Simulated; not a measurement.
# CdCo3NLu2Br2O2, a composed functional: a self-consistent calculation at fixed positions

Program: an electronic-structure code (development build), plane waves with its own PAW datasets. The cell is a stack of two films. It was generated, and needn't be a real material.

## Input

Lengths are in Å, energies in eV and positions fractional. Keys for the starting density, mixing and convergence are left out.

```yaml
crystal:
  lattice:
    - [3.658188, -0.055257, -0.022254]
    - [-0.055257, 3.739632, 0.076005]
    - [-0.072908, 0.249004, 12.076515]
  atoms:
    - { symbol: Cd, position: [0.933059, 0.54161, 0.078069] }
    - { symbol: Co, position: [0.396748, 0.008301, 0.078919] }
    - { symbol: Co, position: [0.916209, 0.005731, 0.228896] }
    - { symbol: Co, position: [0.417366, 0.547213, 0.237292] }
    - { symbol: "N", position: [0.378442, 0.019415, 0.248612] }
    - { symbol: Lu, position: [0.533013, 0.964128, 0.564533] }
    - { symbol: Lu, position: [0.03762, 0.508692, 0.723558] }
    - { symbol: Br, position: [0.054073, 0.513343, 0.440083] }
    - { symbol: Br, position: [0.553926, 0.984995, 0.858049] }
    - { symbol: O, position: [0.529288, 0.494843, 0.639483] }
    - { symbol: O, position: [0.069191, 0.992244, 0.644966] }
kpoints:
  mp_grid: { grid: [5, 5, 2], shift: [0.0, 0.0, 0.5] }
magnetization:
  spin_polarized: false
scf:
  occupations: { method: fermi_dirac, width: 0.1253 }
  lower_state_search: "off"
hamiltonian:
  pseudopotentials: { kind: paw }
  xc: { exchange: rpw86, correlation: none }
basis:
  ecutwfc: 420
```

## Result

- Free energy: -60018.8683 eV per cell, -5456.2608 eV per atom (its zero depends on the PAW datasets)
- Energy extrapolated to zero smearing: -60018.6728 eV per cell
- Valence electrons: 152
- k-points at the start of the run: 25
- Spin: not polarised

Electrons near each atom are the smooth valence density's integral over a sphere (radii in Å: Cd 1.40, Co 1.39, N 1.02, Lu 1.40, Br 1.40, O 0.95). The spheres may overlap, only waves up to 11 Å⁻¹ are summed, and the values aren't ionic charges.

| Atom | Electrons |
|---|---|
| Cd 1 | 19.09 |
| Co 2 | 16.78 |
| Co 3 | 17.54 |
| Co 4 | 17.30 |
| N 5 | 5.18 |
| Lu 6 | 23.58 |
| Lu 7 | 23.39 |
| Br 8 | 6.23 |
| Br 9 | 6.18 |
| O 10 | 5.99 |
| O 11 | 5.99 |

Long-wave Fourier components of the smooth valence density, as its integral over the cell times exp(-iG·r), in electrons:

| h k l | d, Å | Re | Im |
|---|---|---|---|
| 0 0 1 | 12.068 | -0.30 | -9.71 |
| 0 0 2 | 6.034 | -21.7 | -59.8 |
| 0 0 3 | 4.023 | 0.06 | 4.82 |
| 0 1 0 | 3.736 | 3.02 | 12.5 |
| 1 0 0 | 3.657 | -0.41 | -6.45 |
| 0 1 1 | 3.611 | -6.05 | -11.9 |
| 0 1 -1 | 3.529 | -9.31 | 9.63 |
| 1 0 -1 | 3.511 | 13.0 | -9.74 |
| 1 0 1 | 3.489 | 10.5 | 6.30 |
| 0 1 2 | 3.236 | 27.0 | -6.17 |
| 1 0 -2 | 3.143 | -20.0 | 3.62 |
| 0 1 -2 | 3.120 | 15.3 | 7.48 |
| 1 0 2 | 3.112 | -22.5 | 10.5 |
| 0 0 4 | 3.017 | 18.0 | -14.8 |

This state isn't known to be the ground state.
